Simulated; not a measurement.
# Ge2CuAg, a composed functional: a self-consistent calculation at fixed positions

Program: an electronic-structure code (development build), plane waves with its own PAW datasets. The cell is a known structure type with other elements put in, at an estimated volume. It was generated, and needn't be a real material.

## Input

Lengths are in Å, energies in eV and positions fractional. Keys for the starting density, mixing and convergence are left out.

```yaml
crystal:
  lattice:
    - [2.736458, 0.0, 0.0]
    - [0.0, 3.552133, 0.0]
    - [0.0, 0.0, 6.029855]
  atoms:
    - { symbol: Ge, position: [0.5, 0.5, 0.779] }
    - { symbol: Cu, position: [0.5, 0.0, 0.539], spin: 1.0 }
    - { symbol: Ag, position: [0.0, 0.5, 0.462] }
    - { symbol: Ge, position: [0.0, 0.0, 0.22] }
kpoints:
  mp_grid: { grid: [4, 3, 2], shift: [0, 0, 0] }
magnetization:
  spin_polarized: true
scf:
  occupations: { method: fermi_dirac }
hamiltonian:
  pseudopotentials: { kind: paw }
  xc:
    exchange: pbe
    correlation: pbe
    exx: { coeff: 0.305, omega: 0.219 }
basis:
  ecutwfc: 420
```

## Result

The hybrid ran on the mesh above. Its free energy and density were then corrected to a 7×5×3 mesh, by adding the change that a PBE run showed between the two meshes.

- Free energy: -22804.6457 eV per cell, -5701.1614 eV per atom (its zero depends on the PAW datasets)
- Valence electrons: 66
- k-points at the start of the run: 12
- Spin: collinear
- Total spin moment of the cell: about -0.4 μB

Electrons near each atom are the smooth valence density's integral over a sphere (radii in Å: Ge 1.40, Cu 1.40, Ag 1.40). The spheres may overlap, only waves up to 11 Å⁻¹ are summed, and the values aren't ionic charges. The spin moments are the program's own, from other spheres that don't overlap.

| Atom | Electrons | Spin moment, μB |
|---|---|---|
| Ge 1 | 13.23 | -0.06 |
| Cu 2 | 19.92 | -0.04 |
| Ag 3 | 19.25 | -0.02 |
| Ge 4 | 13.26 | -0.05 |

Long-wave Fourier components of the smooth valence density, as its integral over the cell times exp(-iG·r), in electrons:

| h k l | d, Å | Re | Im |
|---|---|---|---|
| 0 0 1 | 6.030 | -28.9 | 0.29 |
| 0 1 0 | 3.552 | 1.65 | 0.00 |
| 0 1 1 | 3.061 | -1.84 | -12.5 |
| 0 1 -1 | 3.061 | -1.84 | 12.5 |
| 0 0 2 | 3.015 | 6.19 | -1.20 |
| 1 0 0 | 2.736 | -2.28 | 0.00 |
| 1 0 1 | 2.492 | 2.48 | -22.6 |
| 1 0 -1 | 2.492 | 2.48 | 22.6 |
| 0 1 2 | 2.299 | 2.38 | -16.3 |
| 0 1 -2 | 2.299 | 2.38 | 16.3 |
| 1 1 0 | 2.168 | -5.81 | 0.00 |
| 1 -1 0 | 2.168 | -5.81 | 0.00 |
| 1 1 1 | 2.040 | 22.2 | -0.78 |
| 1 1 -1 | 2.040 | 22.2 | 0.78 |

This state isn't known to be the ground state.
